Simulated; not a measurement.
# Zn2Sb2Ca, r2SCAN: a self-consistent calculation at fixed positions

Program: an electronic-structure code (development build), plane waves with its own PAW datasets. The cell is a known structure type with other elements put in, then strained and with its atoms displaced. It was generated, and needn't be a real material.

## Input

Lengths are in Å, energies in eV and positions fractional. Keys for the starting density, mixing and convergence are left out.

```yaml
crystal:
  lattice:
    - [2.224494, 3.83751, -0.015014]
    - [-2.224128, 3.837298, -0.015595]
    - [0.000949, -0.028878, 7.238502]
  atoms:
    - { symbol: Zn, position: [0.332185, 0.405305, 0.631564] }
    - { symbol: Zn, position: [0.634598, 0.652056, 0.363303] }
    - { symbol: Sb, position: [0.348118, 0.336875, 0.211822] }
    - { symbol: Sb, position: [0.678688, 0.748644, 0.763949] }
    - { symbol: Ca, position: [0.926727, 0.112419, 0.994409] }
kpoints:
  mp_grid: { grid: [5, 5, 3], shift: [0.0, 0.0, 0.5] }
magnetization:
  spin_polarized: false
scf:
  occupations: { method: fermi_dirac, width: 0.0301 }
  lower_state_search: "off"
hamiltonian:
  pseudopotentials: { kind: paw }
  xc: r2scan
basis:
  ecutwfc: 500
```

## Result

- Free energy: -21473.0656 eV per cell, -4294.6131 eV per atom (its zero depends on the PAW datasets)
- Energy extrapolated to zero smearing: -21473.0656 eV per cell
- Valence electrons: 64
- k-points at the start of the run: 38
- Spin: not polarised

Electrons near each atom are the smooth valence density's integral over a sphere (radii in Å: Zn 1.40, Sb 1.40, Ca 1.40). The spheres may overlap, only waves up to 11 Å⁻¹ are summed, and the values aren't ionic charges.

| Atom | Electrons |
|---|---|
| Zn 1 | 11.09 |
| Zn 2 | 11.09 |
| Sb 3 | 13.32 |
| Sb 4 | 13.29 |
| Ca 5 | 8.58 |

Long-wave Fourier components of the smooth valence density, as its integral over the cell times exp(-iG·r), in electrons:

| h k l | d, Å | Re | Im |
|---|---|---|---|
| 0 0 1 | 7.238 | -1.67 | 0.38 |
| 1 0 0 | 3.849 | -15.8 | 2.78 |
| 0 1 0 | 3.849 | -13.9 | -0.40 |
| 1 1 0 | 3.837 | -10.2 | 3.72 |
| 0 0 2 | 3.619 | -14.9 | -2.58 |
| 0 1 -1 | 3.404 | 20.4 | -10.0 |
| 1 0 -1 | 3.404 | 16.5 | -0.19 |
| 1 1 -1 | 3.402 | 6.10 | 3.69 |
| 1 0 1 | 3.393 | 4.73 | 5.26 |
| 0 1 1 | 3.392 | 3.21 | -3.03 |
| 1 1 1 | 3.379 | 5.92 | -3.81 |
| 1 1 -2 | 2.643 | -4.39 | -3.19 |
| 0 1 -2 | 2.642 | 23.7 | -9.75 |
| 1 0 -2 | 2.642 | 30.0 | 0.04 |

This state isn't known to be the ground state.
